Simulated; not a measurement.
# Ta2Sc4, a composed functional: a self-consistent calculation at fixed positions

Program: an electronic-structure code (development build), plane waves with its own PAW datasets. The cell is a known structure type with other elements put in, at an estimated volume. It was generated, and needn't be a real material.

## Input

Lengths are in Å, energies in eV and positions fractional. Keys for the starting density, mixing and convergence are left out.

```yaml
crystal:
  lattice:
    - [0.0, 3.985327, 3.985327]
    - [3.985327, 0.0, 3.985327]
    - [3.985327, 3.985327, 0.0]
  atoms:
    - { symbol: Ta, position: [0.0, 0.0, 0.0] }
    - { symbol: Ta, position: [0.25, 0.25, 0.25] }
    - { symbol: Sc, position: [0.625, 0.625, 0.625] }
    - { symbol: Sc, position: [0.125, 0.625, 0.625] }
    - { symbol: Sc, position: [0.625, 0.625, 0.125] }
    - { symbol: Sc, position: [0.625, 0.125, 0.625] }
kpoints:
  mp_grid: { grid: [2, 2, 2], shift: [0, 0, 0] }
magnetization:
  spin_polarized: false
scf:
  occupations: { method: fermi_dirac, width: 0.0218 }
hamiltonian:
  pseudopotentials: { kind: paw }
  xc:
    exchange: pbe
    correlation: pbe
    exx: { coeff: 0.311, omega: 0.116 }
basis:
  ecutwfc: 420
```

## Result

The hybrid ran on the mesh above. Its free energy and density were then corrected to a 4×4×4 mesh, by adding the change that a PBE run showed between the two meshes.

- Free energy: -28404.8727 eV per cell, -4734.1455 eV per atom (its zero depends on the PAW datasets)
- Valence electrons: 70
- k-points at the start of the run: 3
- Spin: not polarised

Electrons near each atom are the smooth valence density's integral over a sphere (radii in Å: Ta 1.40, Sc 1.40). The spheres may overlap, only waves up to 11 Å⁻¹ are summed, and the values aren't ionic charges.

| Atom | Electrons |
|---|---|
| Ta 1 | 10.75 |
| Ta 2 | 10.75 |
| Sc 3 | 9.73 |
| Sc 4 | 9.73 |
| Sc 5 | 9.73 |
| Sc 6 | 9.73 |

Long-wave Fourier components of the smooth valence density, as its integral over the cell times exp(-iG·r), in electrons:

| h k l | d, Å | Re | Im |
|---|---|---|---|
| 1 1 1 | 4.602 | -2.36 | -2.36 |
| 0 0 1 | 4.602 | -2.36 | 2.36 |
| 0 1 0 | 4.602 | -2.36 | 2.36 |
| 1 0 0 | 4.602 | -2.36 | 2.36 |
| 1 2 1 | 2.818 | 11.9 | 0.00 |
| 2 1 1 | 2.818 | 11.9 | 0.00 |
| 0 1 -1 | 2.818 | 11.9 | 0.00 |
| 1 0 -1 | 2.818 | 11.9 | 0.00 |
| 1 1 2 | 2.818 | 11.9 | 0.00 |
| 1 -1 0 | 2.818 | 11.9 | 0.00 |
| 0 2 1 | 2.403 | 11.7 | 11.7 |
| 1 2 2 | 2.403 | 11.7 | -11.7 |
| 2 0 1 | 2.403 | 11.7 | 11.7 |
| 2 1 2 | 2.403 | 11.7 | -11.7 |

This state isn't known to be the ground state.
